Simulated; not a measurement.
# B2O6Li2Cd2, a composed functional: a self-consistent calculation at fixed positions

Program: an electronic-structure code (development build), plane waves with its own PAW datasets. The cell is strained, with displaced atoms. It was generated, and needn't be a real material.

## Input

Lengths are in Å, energies in eV and positions fractional. Keys for the starting density, mixing and convergence are left out.

```yaml
crystal:
  lattice:
    - [2.18982, 4.122759, 2.676742]
    - [6.409812, 0.053834, 0.166234]
    - [-0.176257, -0.003001, -5.039375]
  atoms:
    - { symbol: B, position: [0.19558, 0.720226, 0.931544] }
    - { symbol: B, position: [0.814499, 0.260728, 0.082824] }
    - { symbol: O, position: [0.366769, 0.822876, 0.856859] }
    - { symbol: O, position: [0.63238, 0.188299, 0.140372] }
    - { symbol: O, position: [0.293789, 0.696204, 0.23696] }
    - { symbol: O, position: [0.721811, 0.309444, 0.77119] }
    - { symbol: Li, position: [0.435729, 0.324996, 0.356711] }
    - { symbol: Li, position: [0.562622, 0.669921, 0.635112] }
    - { symbol: Cd, position: [0.145059, 0.247008, 0.75038] }
    - { symbol: Cd, position: [0.855411, 0.763617, 0.272954] }
    - { symbol: O, position: [0.052589, 0.309004, 0.271691] }
    - { symbol: O, position: [0.950687, 0.669435, 0.701904] }
kpoints:
  mp_grid: { grid: [5, 3, 4], shift: [0.0, 0.5, 0.5] }
magnetization:
  spin_polarized: false
scf:
  occupations: { method: fermi_dirac }
  lower_state_search: "off"
hamiltonian:
  pseudopotentials: { kind: paw }
  xc: { exchange: { rpw86: 0.54, slater: 0.46 }, correlation: pbesol }
basis:
  ecutwfc: 420
```

## Result

- Free energy: -20498.7990 eV per cell, -1708.2332 eV per atom (its zero depends on the PAW datasets)
- Energy extrapolated to zero smearing: -20498.7990 eV per cell
- Valence electrons: 88
- k-points at the start of the run: 30
- Spin: not polarised

Electrons near each atom are the smooth valence density's integral over a sphere (radii in Å: B 1.15, O 0.95, Li 1.40, Cd 1.40). The spheres may overlap, only waves up to 11 Å⁻¹ are summed, and the values aren't ionic charges.

| Atom | Electrons |
|---|---|
| B 1 | 4.90 |
| B 2 | 5.53 |
| O 3 | 5.71 |
| O 4 | 5.82 |
| O 5 | 5.87 |
| O 6 | 5.84 |
| Li 7 | 4.06 |
| Li 8 | 4.25 |
| Cd 9 | 18.74 |
| Cd 10 | 18.78 |
| O 11 | 5.89 |
| O 12 | 5.85 |

Long-wave Fourier components of the smooth valence density, as its integral over the cell times exp(-iG·r), in electrons:

| h k l | d, Å | Re | Im |
|---|---|---|---|
| 0 1 0 | 5.681 | -5.13 | -0.61 |
| 1 1 0 | 4.434 | -13.4 | -0.38 |
| 1 0 -1 | 4.338 | -22.5 | -2.23 |
| 0 0 1 | 4.242 | 3.46 | -0.19 |
| 1 0 0 | 4.103 | 17.1 | -0.10 |
| 1 1 -1 | 4.036 | -15.2 | -0.52 |
| 0 1 1 | 3.786 | 23.4 | -4.79 |
| 0 1 -1 | 3.111 | -14.0 | -1.64 |
| 1 2 0 | 3.096 | -15.5 | 0.61 |
| 1 -1 -1 | 3.059 | -6.19 | 2.86 |
| 0 2 0 | 2.841 | -47.8 | 1.30 |
| 1 -1 0 | 2.775 | 5.36 | 0.82 |
| 1 2 -1 | 2.756 | 9.01 | -0.21 |
| 2 1 -1 | 2.690 | 20.0 | -0.56 |

This state isn't known to be the ground state.
